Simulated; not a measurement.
# Co2C2, PBE: a self-consistent calculation at fixed positions

Program: an electronic-structure code (development build), plane waves with its own PAW datasets. The cell is a known structure type with other elements put in, at an estimated volume. It was generated, and needn't be a real material.

## Input

Lengths are in Å, energies in eV and positions fractional. Keys for the starting density, mixing and convergence are left out.

```yaml
crystal:
  lattice:
    - [0.0, 2.157205, 2.157205]
    - [4.31441, 0.0, 4.31441]
    - [2.157205, 2.157205, 0.0]
  atoms:
    - { symbol: Co, position: [0.0, 0.0, 0.0], spin: 2.2, spin_axis: [0.66084, 0.73027, 0.17321] }
    - { symbol: C, position: [0.5, 0.25, 0.5] }
    - { symbol: Co, position: [0.0, 0.5, 0.0], spin: 2.2, spin_axis: [0.44898, -0.40204, -0.79799] }
    - { symbol: C, position: [0.5, 0.75, 0.5] }
kpoints:
  mp_grid: { grid: [7, 4, 7], shift: [0.5, 0.0, 0.5] }
magnetization:
  noncollinear: true
  spin_orbit: false
scf:
  occupations: { method: fermi_dirac, width: 0.0881 }
hamiltonian:
  pseudopotentials: { kind: paw }
  xc: pbe
basis:
  ecutwfc: 420
```

## Result

The moments were held by a constraint that the input above leaves out: spin_locking {"lock_directions": true}.

- Free energy: -10749.7487 eV per cell, -2687.4372 eV per atom (its zero depends on the PAW datasets)
- Energy extrapolated to zero smearing: -10749.6881 eV per cell
- Valence electrons: 42
- k-points at the start of the run: 60
- Spin: spinor wavefunctions
- Total spin moment of the cell: about (0.1, 0.0, 0.0) μB

Electrons near each atom are the smooth valence density's integral over a sphere (radii in Å: Co 1.39, C 1.06). The spheres may overlap, only waves up to 11 Å⁻¹ are summed, and the values aren't ionic charges. The spin moments are the program's own, under a smooth weight round each atom that overlaps its neighbours', so an atom can show some of a neighbour's spin and they needn't add up to the total.

| Atom | Electrons | Spin moment (x, y, z), μB |
|---|---|---|
| Co 1 | 16.86 | 0.04, 0.04, 0.01 |
| C 2 | 3.46 | 0.01, 0.00, 0.00 |
| Co 3 | 16.86 | 0.02, -0.02, -0.04 |
| C 4 | 3.46 | 0.01, 0.00, 0.00 |

Long-wave Fourier components of the smooth valence density, as its integral over the cell times exp(-iG·r), in electrons:

| h k l | d, Å | Re | Im |
|---|---|---|---|
| 0 0 1 | 2.491 | 19.0 | 0.00 |
| 0 2 0 | 2.491 | 19.0 | 0.00 |
| 1 0 0 | 2.491 | 19.0 | 0.00 |
| 1 2 1 | 2.491 | 19.0 | 0.00 |
| 0 2 1 | 2.157 | 22.9 | 0.00 |
| 1 0 1 | 2.157 | 22.9 | 0.00 |
| 1 2 0 | 2.157 | 22.9 | 0.00 |
| 0 2 -1 | 1.525 | 15.4 | 0.00 |
| 1 0 -1 | 1.525 | 15.4 | 0.00 |
| 1 2 2 | 1.525 | 15.4 | 0.00 |
| 1 4 1 | 1.525 | 15.4 | 0.00 |
| 1 -2 0 | 1.525 | 15.4 | 0.00 |
| 2 2 1 | 1.525 | 15.4 | 0.00 |
| 0 2 2 | 1.301 | 11.2 | 0.00 |
